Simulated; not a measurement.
# Sr2Cu6P5, r2SCAN: a self-consistent calculation at fixed positions

Program: an electronic-structure code (development build), plane waves with its own PAW datasets. The cell is a slab in vacuum. It was generated, and needn't be a real material.

## Input

Lengths are in Å, energies in eV and positions fractional. Keys for the starting density, mixing and convergence are left out.

```yaml
crystal:
  lattice:
    - [4.185153, 0.0, 0.0]
    - [2.106974, -12.644076, 0.0]
    - [0.0, 0.0, 20.68989045]
  atoms:
    - { symbol: Sr, position: [0.325022, 0.336048, 0.5509913] }
    - { symbol: Sr, position: [0.654055, 0.704153, 0.41082866] }
    - { symbol: Cu, position: [0.037933, 0.948822, 0.58917134] }
    - { symbol: Cu, position: [0.532855, 0.921878, 0.48801848] }
    - { symbol: Cu, position: [0.914535, 0.158675, 0.5716793] }
    - { symbol: Cu, position: [0.452745, 0.126434, 0.46808993] }
    - { symbol: Cu, position: [0.738155, 0.539877, 0.52846146] }
    - { symbol: Cu, position: [0.249144, 0.504843, 0.43163676] }
    - { symbol: P, position: [0.501827, 0.047909, 0.58111702] }
    - { symbol: P, position: [0.094892, 0.821575, 0.50030429] }
    - { symbol: P, position: [0.883201, 0.222699, 0.4592] }
    - { symbol: P, position: [0.171761, 0.631157, 0.52033098] }
    - { symbol: P, position: [0.800589, 0.406093, 0.44072735] }
kpoints:
  mp_grid: { grid: [4, 2, 1], shift: [0.5, 0.0, 0.0] }
magnetization:
  spin_polarized: false
scf:
  occupations: { method: fermi_dirac, width: 0.0515 }
  lower_state_search: "off"
hamiltonian:
  pseudopotentials: { kind: paw }
  xc: r2scan
efield:
  axis: 3
  dipole_correction: true
  amplitude: 0.23
basis:
  ecutwfc: 500
```

## Result

- Free energy: -50692.1704 eV per cell, -3899.3977 eV per atom (its zero depends on the PAW datasets)
- Energy extrapolated to zero smearing: -50692.1445 eV per cell
- Valence electrons: 159
- k-points at the start of the run: 4
- Spin: not polarised

Electrons near each atom are the smooth valence density's integral over a sphere (radii in Å: Sr 1.40, Cu 1.40, P 1.39). The spheres may overlap, only waves up to 11 Å⁻¹ are summed, and the values aren't ionic charges.

| Atom | Electrons |
|---|---|
| Sr 1 | 8.04 |
| Sr 2 | 8.00 |
| Cu 3 | 18.35 |
| Cu 4 | 18.42 |
| Cu 5 | 18.45 |
| Cu 6 | 18.43 |
| Cu 7 | 18.51 |
| Cu 8 | 18.48 |
| P 9 | 4.47 |
| P 10 | 4.44 |
| P 11 | 4.49 |
| P 12 | 4.47 |
| P 13 | 4.48 |

Long-wave Fourier components of the smooth valence density, as its integral over the cell times exp(-iG·r), in electrons:

| h k l | d, Å | Re | Im |
|---|---|---|---|
| 0 0 1 | 20.690 | -147 | 6.38 |
| 0 1 0 | 12.644 | 13.5 | -9.21 |
| 0 1 1 | 10.789 | -5.67 | 26.2 |
| 0 1 -1 | 10.789 | -17.9 | -8.66 |
| 0 0 2 | 10.345 | 115 | -10.4 |
| 0 1 2 | 8.007 | -2.54 | -35.3 |
| 0 1 -2 | 8.007 | 17.4 | 20.8 |
| 0 0 3 | 6.897 | -71.7 | 10.6 |
| 0 2 0 | 6.322 | 37.7 | -16.4 |
| 0 1 3 | 6.054 | 8.00 | 32.1 |
| 0 1 -3 | 6.054 | -12.6 | -23.6 |
| 0 2 1 | 6.046 | -36.6 | 18.5 |
| 0 2 -1 | 6.046 | -33.4 | 12.1 |
| 0 2 2 | 5.394 | 30.1 | -16.6 |

This state isn't known to be the ground state.
